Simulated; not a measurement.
# MoCl6K2, a composed functional: a self-consistent calculation at fixed positions

Program: an electronic-structure code (development build), plane waves with its own PAW datasets. The cell is a slab in vacuum. It was generated, and needn't be a real material.

## Input

Lengths are in Å, energies in eV and positions fractional. Keys for the starting density, mixing and convergence are left out.

```yaml
crystal:
  lattice:
    - [6.961478, 0.0, 0.0]
    - [-3.449972, 6.123491, 0.0]
    - [0.0, 0.0, 14.557365]
  atoms:
    - { symbol: Mo, position: [0.140557, 0.764193, 0.190847] }
    - { symbol: Cl, position: [0.521992, 0.993013, 0.279701] }
    - { symbol: Cl, position: [0.31749, 0.143673, 0.113303] }
    - { symbol: Cl, position: [0.830007, 0.671916, 0.111303] }
    - { symbol: Cl, position: [0.998185, 0.516839, 0.290298] }
    - { symbol: Cl, position: [0.020485, 0.963797, 0.286792] }
    - { symbol: Cl, position: [0.344478, 0.664596, 0.094623] }
    - { symbol: K, position: [0.498993, 0.467035, 0.289422] }
    - { symbol: K, position: [0.856939, 0.195405, 0.087709] }
kpoints:
  mp_grid: { grid: [3, 3, 1], shift: [0.0, 0.5, 0.0] }
magnetization:
  spin_polarized: false
scf:
  occupations: { method: fermi_dirac, width: 0.0325 }
  lower_state_search: "off"
hamiltonian:
  pseudopotentials: { kind: paw }
  xc:
    exchange: { pbe: { weight: 1.0, kappa: 0.947, mu: 0.1597 } }
    correlation: pbe
basis:
  ecutwfc: 420
```

## Result

- Free energy: -14375.3242 eV per cell, -1597.2582 eV per atom (its zero depends on the PAW datasets)
- Energy extrapolated to zero smearing: -14375.2861 eV per cell
- Valence electrons: 74
- k-points at the start of the run: 5
- Spin: not polarised

Electrons near each atom are the smooth valence density's integral over a sphere (radii in Å: Mo 1.40, Cl 1.28, K 1.40). The spheres may overlap, only waves up to 11 Å⁻¹ are summed, and the values aren't ionic charges.

| Atom | Electrons |
|---|---|
| Mo 1 | 12.86 |
| Cl 2 | 6.17 |
| Cl 3 | 6.20 |
| Cl 4 | 6.29 |
| Cl 5 | 6.40 |
| Cl 6 | 6.23 |
| Cl 7 | 6.23 |
| K 8 | 7.78 |
| K 9 | 7.78 |

Long-wave Fourier components of the smooth valence density, as its integral over the cell times exp(-iG·r), in electrons:

| h k l | d, Å | Re | Im |
|---|---|---|---|
| 0 0 1 | 14.557 | 21.7 | -58.2 |
| 0 0 2 | 7.279 | -25.1 | -21.8 |
| 0 1 0 | 6.123 | 0.32 | 11.2 |
| 1 0 0 | 6.065 | 7.54 | -8.48 |
| 1 -1 0 | 6.039 | -7.67 | -10.1 |
| 0 1 1 | 5.644 | 12.0 | 2.55 |
| 0 1 -1 | 5.644 | -9.50 | 2.94 |
| 1 0 1 | 5.599 | -3.95 | -8.58 |
| 1 0 -1 | 5.599 | 12.1 | 3.36 |
| 1 -1 1 | 5.578 | -14.9 | 5.86 |
| 1 -1 -1 | 5.578 | 6.59 | -6.44 |
| 0 0 3 | 4.853 | -2.28 | 1.09 |
| 0 1 2 | 4.686 | 5.86 | -11.4 |
| 0 1 -2 | 4.686 | -5.68 | -7.01 |

This state isn't known to be the ground state.
